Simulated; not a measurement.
# Ta4Au6Ge4, r2SCAN: a self-consistent calculation at fixed positions

Program: an electronic-structure code (development build), plane waves with its own PAW datasets. The cell is a known structure type with other elements put in, at an estimated volume. It was generated, and needn't be a real material.

## Input

Lengths are in Å, energies in eV and positions fractional. Keys for the starting density, mixing and convergence are left out.

```yaml
crystal:
  lattice:
    - [4.444462, 0.0, 0.0]
    - [-2.222231, 3.849021, 0.0]
    - [-2.222231, 1.283007, 14.570675]
  atoms:
    - { symbol: Ta, position: [0.42303, 0.57697, 0.26909] }
    - { symbol: Ta, position: [0.57697, 0.42303, 0.73091] }
    - { symbol: Ta, position: [0.5, 0.5, 0.5] }
    - { symbol: Ta, position: [0.0, 0.0, 0.0] }
    - { symbol: Au, position: [0.06424, 0.93576, 0.19272] }
    - { symbol: Au, position: [0.93576, 0.06424, 0.80728] }
    - { symbol: Au, position: [0.20272, 0.79728, 0.60816] }
    - { symbol: Au, position: [0.79728, 0.20272, 0.39184] }
    - { symbol: Au, position: [0.35619, 0.64381, 0.06857] }
    - { symbol: Au, position: [0.64381, 0.35619, 0.93143] }
    - { symbol: Ge, position: [0.12563, 0.87437, 0.37689] }
    - { symbol: Ge, position: [0.87437, 0.12563, 0.62311] }
    - { symbol: Ge, position: [0.29116, 0.70884, 0.87348] }
    - { symbol: Ge, position: [0.70884, 0.29116, 0.12652] }
kpoints:
  mp_grid: { grid: [5, 5, 2], shift: [0.0, 0.0, 0.5] }
magnetization:
  spin_polarized: false
scf:
  occupations: { method: fermi_dirac, width: 0.1016 }
  lower_state_search: "off"
hamiltonian:
  pseudopotentials: { kind: paw }
  xc: r2scan
basis:
  ecutwfc: 500
```

## Result

- Free energy: -135964.2685 eV per cell, -9711.7335 eV per atom (its zero depends on the PAW datasets)
- Energy extrapolated to zero smearing: -135964.0804 eV per cell
- Valence electrons: 222
- k-points at the start of the run: 15
- Spin: not polarised

Electrons near each atom are the smooth valence density's integral over a sphere (radii in Å: Ta 1.40, Au 1.40, Ge 1.40). The spheres may overlap, only waves up to 11 Å⁻¹ are summed, and the values aren't ionic charges.

| Atom | Electrons |
|---|---|
| Ta 1 | 10.95 |
| Ta 2 | 10.95 |
| Ta 3 | 10.86 |
| Ta 4 | 11.26 |
| Au 5 | 18.14 |
| Au 6 | 18.14 |
| Au 7 | 18.03 |
| Au 8 | 18.03 |
| Au 9 | 18.18 |
| Au 10 | 18.18 |
| Ge 11 | 13.12 |
| Ge 12 | 13.12 |
| Ge 13 | 13.03 |
| Ge 14 | 13.03 |

Long-wave Fourier components of the smooth valence density, as its integral over the cell times exp(-iG·r), in electrons:

| h k l | d, Å | Re | Im |
|---|---|---|---|
| 0 0 1 | 14.571 | 14.5 | 0.00 |
| 0 0 2 | 7.285 | 4.57 | 0.00 |
| 0 0 3 | 4.857 | 0.97 | 0.00 |
| 1 0 0 | 3.834 | 11.8 | 0.00 |
| 1 -1 -1 | 3.834 | 11.8 | 0.00 |
| 0 1 0 | 3.834 | 11.8 | 0.00 |
| 1 0 -1 | 3.791 | -3.68 | 0.00 |
| 1 -1 0 | 3.791 | -3.69 | 0.00 |
| 0 1 1 | 3.791 | -3.68 | 0.00 |
| 0 0 4 | 3.643 | -38.0 | 0.00 |
| 1 0 1 | 3.630 | -15.3 | 0.00 |
| 1 -1 -2 | 3.630 | -15.3 | 0.00 |
| 0 1 -1 | 3.630 | -15.3 | 0.00 |
| 0 1 2 | 3.523 | -3.11 | 0.00 |

This state isn't known to be the ground state.
